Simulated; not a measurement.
# Eu3Ag3Ge3, r2SCAN: a self-consistent calculation at fixed positions

Program: an electronic-structure code (development build), plane waves with its own PAW datasets. The cell is a known structure type with other elements put in, at an estimated volume. It was generated, and needn't be a real material.

## Input

Lengths are in Å, energies in eV and positions fractional. Keys for the starting density, mixing and convergence are left out.

```yaml
crystal:
  lattice:
    - [7.26081104, 0.0, 0.0]
    - [-3.63040503, 6.28804734, 0.0]
    - [0.0, 0.0, 4.28955726]
  atoms:
    - { symbol: Eu, position: [0.5828, 0.0, 0.0], spin: 7.0 }
    - { symbol: Eu, position: [0.4172, 0.4172, 0.0], spin: 7.0 }
    - { symbol: Eu, position: [0.0, 0.5828, 0.0], spin: 7.0 }
    - { symbol: Ag, position: [0.3333, 0.6667, 0.5] }
    - { symbol: Ag, position: [0.6667, 0.3333, 0.5] }
    - { symbol: Ag, position: [0.0, 0.0, 0.0] }
    - { symbol: Ge, position: [0.2459, 0.0, 0.5] }
    - { symbol: Ge, position: [0.7541, 0.7541, 0.5] }
    - { symbol: Ge, position: [0.0, 0.2459, 0.5] }
kpoints:
  mp_grid: { grid: [3, 3, 4], shift: [0.0, 0.0, 0.5] }
magnetization:
  spin_polarized: true
scf:
  occupations: { method: fermi_dirac }
hamiltonian:
  pseudopotentials: { kind: paw }
  xc: r2scan
basis:
  ecutwfc: 500
```

## Result

- Free energy: -62064.3856 eV per cell, -6896.0428 eV per atom (its zero depends on the PAW datasets)
- Energy extrapolated to zero smearing: -62064.2385 eV per cell
- Valence electrons: 150
- k-points at the start of the run: 8
- Spin: collinear
- Total spin moment of the cell: about 21.4 μB

Electrons near each atom are the smooth valence density's integral over a sphere (radii in Å: Eu 1.40, Ag 1.40, Ge 1.40). The spheres may overlap, only waves up to 11 Å⁻¹ are summed, and the values aren't ionic charges. The spin moments are the program's own, from other spheres that don't overlap.

| Atom | Electrons | Spin moment, μB |
|---|---|---|
| Eu 1 | 14.85 | 6.79 |
| Eu 2 | 14.84 | 6.79 |
| Eu 3 | 14.85 | 6.79 |
| Ag 4 | 18.20 | 0.02 |
| Ag 5 | 18.20 | 0.02 |
| Ag 6 | 18.17 | 0.02 |
| Ge 7 | 12.91 | -0.02 |
| Ge 8 | 12.91 | -0.02 |
| Ge 9 | 12.91 | -0.02 |

Long-wave Fourier components of the smooth valence density, as its integral over the cell times exp(-iG·r), in electrons:

| h k l | d, Å | Re | Im |
|---|---|---|---|
| 0 1 0 | 6.288 | 2.64 | 0.00 |
| 1 0 0 | 6.288 | 2.64 | 0.00 |
| 1 -1 0 | 6.288 | 2.63 | 0.00 |
| 0 0 1 | 4.290 | -12.4 | 0.00 |
| 1 1 0 | 3.630 | 18.7 | 0.04 |
| 1 -2 0 | 3.630 | 18.7 | 0.04 |
| 2 -1 0 | 3.630 | 18.7 | -0.04 |
| 0 1 1 | 3.544 | 8.90 | 0.00 |
| 0 1 -1 | 3.544 | 8.90 | 0.00 |
| 1 0 1 | 3.544 | 8.90 | 0.00 |
| 1 0 -1 | 3.544 | 8.90 | 0.00 |
| 1 -1 1 | 3.544 | 8.91 | 0.00 |
| 1 -1 -1 | 3.544 | 8.91 | 0.00 |
| 0 2 0 | 3.144 | 10.3 | 0.00 |

This state isn't known to be the ground state.
